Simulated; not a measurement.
# B4Os6Lu2, PBE: a self-consistent calculation at fixed positions

Program: an electronic-structure code (development build), plane waves with its own PAW datasets. The cell is strained, with displaced atoms. It was generated, and needn't be a real material.

## Input

Lengths are in Å, energies in eV and positions fractional. Keys for the starting density, mixing and convergence are left out.

```yaml
crystal:
  lattice:
    - [5.424047, -0.085701, -0.001512]
    - [-2.786243, 4.851467, -0.065156]
    - [-0.001698, -0.085498, 6.170683]
  atoms:
    - { symbol: B, position: [0.333011, 0.691064, 0.989567] }
    - { symbol: B, position: [0.329855, 0.629479, 0.495655] }
    - { symbol: B, position: [0.700614, 0.334873, 0.949671] }
    - { symbol: B, position: [0.668791, 0.33644, 0.508004] }
    - { symbol: Os, position: [0.530089, 0.969177, 0.253779] }
    - { symbol: Os, position: [0.523153, 0.041493, 0.778648] }
    - { symbol: Os, position: [0.494278, 0.489583, 0.272541] }
    - { symbol: Os, position: [0.521177, 0.531273, 0.721535] }
    - { symbol: Os, position: [0.972106, 0.485746, 0.203553] }
    - { symbol: Os, position: [0.064565, 0.547439, 0.743354] }
    - { symbol: Lu, position: [0.049836, 0.013002, 0.994455] }
    - { symbol: Lu, position: [0.960641, 0.992015, 0.523511] }
kpoints:
  mp_grid: { grid: [4, 4, 3], shift: [0.5, 0.5, 0.0] }
magnetization:
  spin_polarized: false
scf:
  occupations: { method: fermi_dirac }
  lower_state_search: "off"
hamiltonian:
  pseudopotentials: { kind: paw }
  xc: pbe
basis:
  ecutwfc: 420
```

## Result

- Free energy: -98395.1937 eV per cell, -8199.5995 eV per atom (its zero depends on the PAW datasets)
- Energy extrapolated to zero smearing: -98395.0837 eV per cell
- Valence electrons: 158
- k-points at the start of the run: 24
- Spin: not polarised

Electrons near each atom are the smooth valence density's integral over a sphere (radii in Å: B 1.15, Os 1.40, Lu 1.40). The spheres may overlap, only waves up to 11 Å⁻¹ are summed, and the values aren't ionic charges.

| Atom | Electrons |
|---|---|
| B 1 | 3.55 |
| B 2 | 3.68 |
| B 3 | 4.00 |
| B 4 | 3.19 |
| Os 5 | 15.10 |
| Os 6 | 15.58 |
| Os 7 | 15.20 |
| Os 8 | 15.41 |
| Os 9 | 15.19 |
| Os 10 | 15.56 |
| Lu 11 | 22.99 |
| Lu 12 | 23.04 |

Long-wave Fourier components of the smooth valence density, as its integral over the cell times exp(-iG·r), in electrons:

| h k l | d, Å | Re | Im |
|---|---|---|---|
| 0 0 1 | 6.169 | 1.25 | 5.37 |
| 0 1 0 | 4.806 | 12.4 | 2.63 |
| 1 -1 0 | 4.787 | 12.4 | 3.54 |
| 1 0 0 | 4.660 | 10.6 | 1.48 |
| 0 1 -1 | 3.843 | 5.02 | -6.54 |
| 1 -1 1 | 3.805 | -6.52 | -7.15 |
| 1 -1 -1 | 3.759 | -11.2 | -10.8 |
| 1 0 -1 | 3.745 | 0.90 | -12.8 |
| 0 1 1 | 3.741 | 1.57 | -0.37 |
| 1 0 1 | 3.693 | 8.42 | -6.57 |
| 0 0 2 | 3.084 | -13.2 | -5.70 |
| 1 -2 0 | 2.797 | 22.3 | 1.16 |
| 1 1 0 | 2.721 | 20.9 | 2.98 |
| 2 -1 0 | 2.711 | 16.5 | -4.09 |

This state isn't known to be the ground state.
